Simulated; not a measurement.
# YRh3B, r2SCAN: a self-consistent calculation at fixed positions

Program: an electronic-structure code (development build), plane waves with its own PAW datasets. The cell matches entry 1511319 of the Crystallography Open Database, at 1.045 times its volume per atom.

## Input

Lengths are in Å, energies in eV and positions fractional. Keys for the starting density, mixing and convergence are left out.

```yaml
crystal:
  lattice:
    - [4.225594, 0.0, 0.0]
    - [0.0, 4.225594, 0.0]
    - [0.0, 0.0, 4.225594]
  atoms:
    - { symbol: "Y", position: [0.0, 0.0, 0.0] }
    - { symbol: Rh, position: [0.0, 0.5, 0.5] }
    - { symbol: Rh, position: [0.5, 0.0, 0.5] }
    - { symbol: Rh, position: [0.5, 0.5, 0.0] }
    - { symbol: B, position: [0.5, 0.5, 0.5] }
kpoints:
  mp_grid: { grid: [4, 4, 4], shift: [0.5, 0.5, 0.5] }
magnetization:
  spin_polarized: false
scf:
  occupations: { method: fermi_dirac, width: 0.013 }
  lower_state_search: "off"
hamiltonian:
  pseudopotentials: { kind: paw }
  xc: r2scan
basis:
  ecutwfc: 500
```

## Result

- Free energy: -23266.1935 eV per cell, -4653.2387 eV per atom (its zero depends on the PAW datasets)
- Energy extrapolated to zero smearing: -23266.1903 eV per cell
- Valence electrons: 65
- k-points at the start of the run: 4
- Spin: not polarised

Electrons near each atom are the smooth valence density's integral over a sphere (radii in Å: Y 1.40, Rh 1.40, B 1.15). The spheres may overlap, only waves up to 11 Å⁻¹ are summed, and the values aren't ionic charges.

| Atom | Electrons |
|---|---|
| Y 1 | 8.91 |
| Rh 2 | 16.44 |
| Rh 3 | 16.44 |
| Rh 4 | 16.44 |
| B 5 | 3.31 |

Long-wave Fourier components of the smooth valence density, as its integral over the cell times exp(-iG·r), in electrons:

| h k l | d, Å | Re | Im |
|---|---|---|---|
| 0 0 1 | 4.226 | -8.11 | 0.00 |
| 0 1 0 | 4.226 | -8.11 | 0.00 |
| 1 0 0 | 4.226 | -8.11 | 0.00 |
| 0 1 1 | 2.988 | -4.20 | 0.00 |
| 0 1 -1 | 2.988 | -4.20 | 0.00 |
| 1 0 1 | 2.988 | -4.20 | 0.00 |
| 1 0 -1 | 2.988 | -4.20 | 0.00 |
| 1 1 0 | 2.988 | -4.20 | 0.00 |
| 1 -1 0 | 2.988 | -4.20 | 0.00 |
| 1 1 1 | 2.440 | 29.2 | 0.00 |
| 1 1 -1 | 2.440 | 29.2 | 0.00 |
| 1 -1 1 | 2.440 | 29.2 | 0.00 |
| 1 -1 -1 | 2.440 | 29.2 | 0.00 |
| 0 0 2 | 2.113 | 25.4 | 0.00 |

This state isn't known to be the ground state.
